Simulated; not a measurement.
# Sr4Pd4In2, PBE: a self-consistent calculation at fixed positions

Program: an electronic-structure code (development build), plane waves with its own PAW datasets. The cell is disordered. It was generated, and needn't be a real material.

## Input

Lengths are in Å, energies in eV and positions fractional. Keys for the starting density, mixing and convergence are left out.

```yaml
crystal:
  lattice:
    - [6.934692, -0.689097, 0.633489]
    - [-0.458605, 6.76223, -1.185472]
    - [-0.153283, -0.268638, 6.129253]
  atoms:
    - { symbol: Sr, position: [0.876294, 0.187319, 0.687231] }
    - { symbol: Sr, position: [0.078434, 0.792312, 0.096362] }
    - { symbol: Sr, position: [0.385597, 0.147163, 0.858181] }
    - { symbol: Sr, position: [0.677345, 0.620522, 0.790988] }
    - { symbol: Pd, position: [0.244893, 0.508082, 0.709614] }
    - { symbol: Pd, position: [0.161973, 0.281111, 0.297621] }
    - { symbol: Pd, position: [0.793216, 0.127166, 0.166909] }
    - { symbol: Pd, position: [0.55716, 0.412599, 0.293972] }
    - { symbol: In, position: [0.423523, 0.033212, 0.350391] }
    - { symbol: In, position: [0.697133, 0.802503, 0.369083] }
kpoints:
  mp_grid: { grid: [3, 3, 3], shift: [0.5, 0.5, 0.0] }
magnetization:
  spin_polarized: false
scf:
  occupations: { method: fermi_dirac }
  lower_state_search: "off"
hamiltonian:
  pseudopotentials: { kind: paw }
  xc: pbe
basis:
  ecutwfc: 420
```

## Result

- Free energy: -53264.8102 eV per cell, -5326.4810 eV per atom (its zero depends on the PAW datasets)
- Energy extrapolated to zero smearing: -53264.7132 eV per cell
- Valence electrons: 138
- k-points at the start of the run: 14
- Spin: not polarised

Electrons near each atom are the smooth valence density's integral over a sphere (radii in Å: Sr 1.40, Pd 1.40, In 1.40). The spheres may overlap, only waves up to 11 Å⁻¹ are summed, and the values aren't ionic charges.

| Atom | Electrons |
|---|---|
| Sr 1 | 8.10 |
| Sr 2 | 8.10 |
| Sr 3 | 8.11 |
| Sr 4 | 8.07 |
| Pd 5 | 17.17 |
| Pd 6 | 17.20 |
| Pd 7 | 17.26 |
| Pd 8 | 17.25 |
| In 9 | 11.65 |
| In 10 | 11.66 |

Long-wave Fourier components of the smooth valence density, as its integral over the cell times exp(-iG·r), in electrons:

| h k l | d, Å | Re | Im |
|---|---|---|---|
| 1 0 0 | 6.881 | -12.5 | 0.53 |
| 0 1 0 | 6.627 | -3.04 | -27.7 |
| 0 0 1 | 5.992 | -8.94 | -30.0 |
| 1 -1 0 | 5.232 | 15.1 | 17.0 |
| 0 1 -1 | 4.981 | 24.2 | 20.8 |
| 1 0 1 | 4.595 | 24.4 | 10.5 |
| 1 0 -1 | 4.447 | -4.56 | -2.90 |
| 1 1 0 | 4.417 | -3.37 | 14.0 |
| 1 -1 1 | 4.366 | -15.6 | -18.1 |
| 0 1 1 | 4.051 | -9.85 | -17.0 |
| 1 1 -1 | 3.769 | 17.2 | 6.39 |
| 1 -1 -1 | 3.620 | -0.73 | -0.20 |
| 2 0 0 | 3.441 | -21.4 | -10.4 |
| 1 1 1 | 3.375 | 10.5 | 4.54 |

This state isn't known to be the ground state.
